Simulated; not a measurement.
# O7Be3Hg, PBE: a self-consistent calculation at fixed positions

Program: an electronic-structure code (development build), plane waves with its own PAW datasets. The cell is a crystal's, with a point defect. It was generated, and needn't be a real material.

## Input

Lengths are in Å, energies in eV and positions fractional. Keys for the starting density, mixing and convergence are left out.

```yaml
crystal:
  lattice:
    - [-0.14148, 3.764116, 3.868967]
    - [3.748891, -0.073461, 3.800948]
    - [3.651312, 3.598519, 0.024117]
  atoms:
    - { symbol: O, position: [0.74927, 0.729268, 0.761563] }
    - { symbol: O, position: [0.763451, 0.253162, 0.254366] }
    - { symbol: O, position: [0.741855, 0.255891, 0.759911] }
    - { symbol: O, position: [0.2558, 0.747918, 0.738527] }
    - { symbol: O, position: [0.229577, 0.730436, 0.271018] }
    - { symbol: O, position: [0.729733, 0.729461, 0.277213] }
    - { symbol: O, position: [0.259709, 0.249395, 0.731523] }
    - { symbol: Be, position: [0.626098, 0.615059, 0.634507] }
    - { symbol: Be, position: [0.109624, 0.632781, 0.657033] }
    - { symbol: Be, position: [0.613529, 0.634429, 0.117015] }
    - { symbol: Hg, position: [0.022296, 0.986803, 0.985977] }
kpoints:
  mp_grid: { grid: [4, 4, 4], shift: [0.0, 0.0, 0.0] }
magnetization:
  spin_polarized: false
scf:
  occupations: { method: tetrahedron }
  lower_state_search: "off"
hamiltonian:
  pseudopotentials: { kind: paw }
  xc: pbe
basis:
  ecutwfc: 420
```

## Result

- Free energy: -18054.1068 eV per cell, -1641.2824 eV per atom (its zero depends on the PAW datasets)
- Valence electrons: 68
- k-points at the start of the run: 36
- Spin: not polarised

Electrons near each atom are the smooth valence density's integral over a sphere (radii in Å: O 0.95, Be 1.31, Hg 1.40). The spheres may overlap, only waves up to 11 Å⁻¹ are summed, and the values aren't ionic charges.

| Atom | Electrons |
|---|---|
| O 1 | 5.82 |
| O 2 | 5.48 |
| O 3 | 5.61 |
| O 4 | 5.92 |
| O 5 | 5.82 |
| O 6 | 5.76 |
| O 7 | 5.56 |
| Be 8 | 5.34 |
| Be 9 | 4.85 |
| Be 10 | 4.69 |
| Hg 11 | 19.92 |

Long-wave Fourier components of the smooth valence density, as its integral over the cell times exp(-iG·r), in electrons:

| h k l | d, Å | Re | Im |
|---|---|---|---|
| 1 0 0 | 4.498 | 14.3 | 3.86 |
| 0 1 0 | 4.393 | 10.9 | 8.71 |
| 1 1 1 | 4.276 | 14.6 | -5.21 |
| 0 0 1 | 4.239 | 12.6 | 7.44 |
| 1 1 0 | 3.822 | 19.1 | -2.66 |
| 0 1 1 | 3.765 | 18.6 | 0.97 |
| 1 0 1 | 3.712 | 18.7 | 0.15 |
| 1 -1 0 | 2.731 | 7.18 | -3.29 |
| 1 0 -1 | 2.696 | 6.41 | -0.57 |
| 2 1 1 | 2.695 | 6.60 | -3.58 |
| 1 2 1 | 2.668 | 7.11 | 1.76 |
| 0 1 -1 | 2.631 | 7.39 | -1.21 |
| 1 1 2 | 2.563 | 6.14 | 2.01 |
| 2 1 0 | 2.332 | 13.8 | -4.76 |

This state isn't known to be the ground state.
